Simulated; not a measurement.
# Si2H8O, a composed functional: a self-consistent calculation at fixed positions

Program: an electronic-structure code (development build), plane waves with its own PAW datasets. The cell is a crystal's, with a point defect. It was generated, and needn't be a real material.

## Input

Lengths are in Å, energies in eV and positions fractional. Keys for the starting density, mixing and convergence are left out.

```yaml
crystal:
  lattice:
    - [-0.005112, 4.373271, -0.007401]
    - [4.269537, -2.191624, 0.020128]
    - [-0.178148, 2.199238, -7.371167]
  atoms:
    - { symbol: Si, position: [0.942791, 0.705665, 0.767118] }
    - { symbol: Si, position: [0.070293, 0.211296, 0.257518] }
    - { symbol: H, position: [0.999866, 0.441542, 0.795742] }
    - { symbol: H, position: [0.342941, 0.022465, 0.69754] }
    - { symbol: H, position: [0.05062, 0.529448, 0.211401] }
    - { symbol: H, position: [0.66161, 0.887589, 0.304375] }
    - { symbol: H, position: [0.687743, 0.589676, 0.591531] }
    - { symbol: H, position: [0.659969, 0.832541, 0.935167] }
    - { symbol: H, position: [0.173567, 0.296025, 0.447038] }
    - { symbol: H, position: [0.323474, 0.123545, 0.065589] }
    - { symbol: O, position: [0.147924, 0.875315, 0.373632] }
kpoints:
  mp_grid: { grid: [5, 4, 3], shift: [0.0, 0.5, 0.0] }
magnetization:
  spin_polarized: false
scf:
  occupations: { method: fermi_dirac }
  lower_state_search: "off"
hamiltonian:
  pseudopotentials: { kind: paw }
  xc: { exchange: r2scan, correlation: pbe }
basis:
  ecutwfc: 500
```

## Result

- Free energy: -1966.4506 eV per cell, -178.7682 eV per atom (its zero depends on the PAW datasets)
- Energy extrapolated to zero smearing: -1966.3995 eV per cell
- Valence electrons: 22
- k-points at the start of the run: 30
- Spin: not polarised

Electrons near each atom are the smooth valence density's integral over a sphere (radii in Å: Si 1.40, H 0.66, O 0.95). The spheres may overlap, only waves up to 11 Å⁻¹ are summed, and the values aren't ionic charges.

| Atom | Electrons |
|---|---|
| Si 1 | 3.32 |
| Si 2 | 3.40 |
| H 3 | 0.73 |
| H 4 | 0.61 |
| H 5 | 0.58 |
| H 6 | 0.57 |
| H 7 | 0.56 |
| H 8 | 0.59 |
| H 9 | 0.64 |
| H 10 | 0.61 |
| O 11 | 5.31 |

Long-wave Fourier components of the smooth valence density, as its integral over the cell times exp(-iG·r), in electrons:

| h k l | d, Å | Re | Im |
|---|---|---|---|
| 0 0 1 | 7.367 | -3.95 | -3.86 |
| 0 1 0 | 4.265 | 3.63 | 3.75 |
| 1 -1 1 | 3.780 | 0.21 | 2.60 |
| 1 0 0 | 3.768 | 5.94 | -4.29 |
| 1 -1 0 | 3.751 | 0.60 | -4.82 |
| 1 0 1 | 3.751 | -6.38 | 0.46 |
| 0 1 -1 | 3.736 | -1.06 | 1.60 |
| 0 0 2 | 3.683 | -3.80 | 5.22 |
| 0 1 1 | 3.648 | -2.32 | -5.46 |
| 1 -1 2 | 3.075 | 3.59 | -0.34 |
| 1 0 -1 | 3.063 | 1.56 | 4.59 |
| 1 0 2 | 3.034 | 0.03 | 3.59 |
| 1 -1 -1 | 3.029 | 0.24 | 3.14 |
| 0 1 -2 | 2.827 | 3.47 | -3.48 |

This state isn't known to be the ground state.
